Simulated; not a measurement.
# Pt2Sn2, r2SCAN: a self-consistent calculation at fixed positions

Program: an electronic-structure code (development build), plane waves with its own PAW datasets. The cell is strained, with displaced atoms. It was generated, and needn't be a real material.

## Input

Lengths are in Å, energies in eV and positions fractional. Keys for the starting density, mixing and convergence are left out.

```yaml
crystal:
  lattice:
    - [1.999977, 3.445675, -0.024878]
    - [-1.939854, 3.410964, -0.00778]
    - [-0.022684, -0.025015, 5.281758]
  atoms:
    - { symbol: Pt, position: [0.005836, 0.978767, 0.007223] }
    - { symbol: Pt, position: [0.013291, 0.999318, 0.48477] }
    - { symbol: Sn, position: [0.402614, 0.308691, 0.246261] }
    - { symbol: Sn, position: [0.647136, 0.706652, 0.767423] }
kpoints:
  mp_grid: { grid: [5, 5, 4], shift: [0.0, 0.5, 0.5] }
magnetization:
  spin_polarized: false
scf:
  occupations: { method: fermi_dirac }
  lower_state_search: "off"
hamiltonian:
  pseudopotentials: { kind: paw }
  xc: r2scan
basis:
  ecutwfc: 500
```

## Result

- Free energy: -37151.8409 eV per cell, -9287.9602 eV per atom (its zero depends on the PAW datasets)
- Energy extrapolated to zero smearing: -37151.8222 eV per cell
- Valence electrons: 64
- k-points at the start of the run: 50
- Spin: not polarised

Electrons near each atom are the smooth valence density's integral over a sphere (radii in Å: Pt 1.40, Sn 1.40). The spheres may overlap, only waves up to 11 Å⁻¹ are summed, and the values aren't ionic charges.

| Atom | Electrons |
|---|---|
| Pt 1 | 17.59 |
| Pt 2 | 17.46 |
| Sn 3 | 12.71 |
| Sn 4 | 12.56 |

Long-wave Fourier components of the smooth valence density, as its integral over the cell times exp(-iG·r), in electrons:

| h k l | d, Å | Re | Im |
|---|---|---|---|
| 0 0 1 | 5.281 | 1.55 | -2.21 |
| 1 0 0 | 3.442 | 11.5 | 0.58 |
| 1 1 0 | 3.428 | 16.6 | 1.84 |
| 0 1 0 | 3.390 | 18.4 | 1.94 |
| 1 0 -1 | 2.900 | 10.3 | 0.84 |
| 1 1 -1 | 2.888 | -14.4 | 5.69 |
| 1 0 1 | 2.868 | -11.4 | 1.31 |
| 1 1 1 | 2.863 | 13.2 | -2.95 |
| 0 1 1 | 2.856 | -15.0 | 1.26 |
| 0 1 -1 | 2.849 | 14.3 | 2.74 |
| 0 0 2 | 2.641 | 4.69 | 2.21 |
| 1 0 -2 | 2.107 | 22.7 | -2.14 |
| 1 1 -2 | 2.102 | 16.9 | -0.95 |
| 0 1 2 | 2.086 | 15.6 | 1.37 |

This state isn't known to be the ground state.
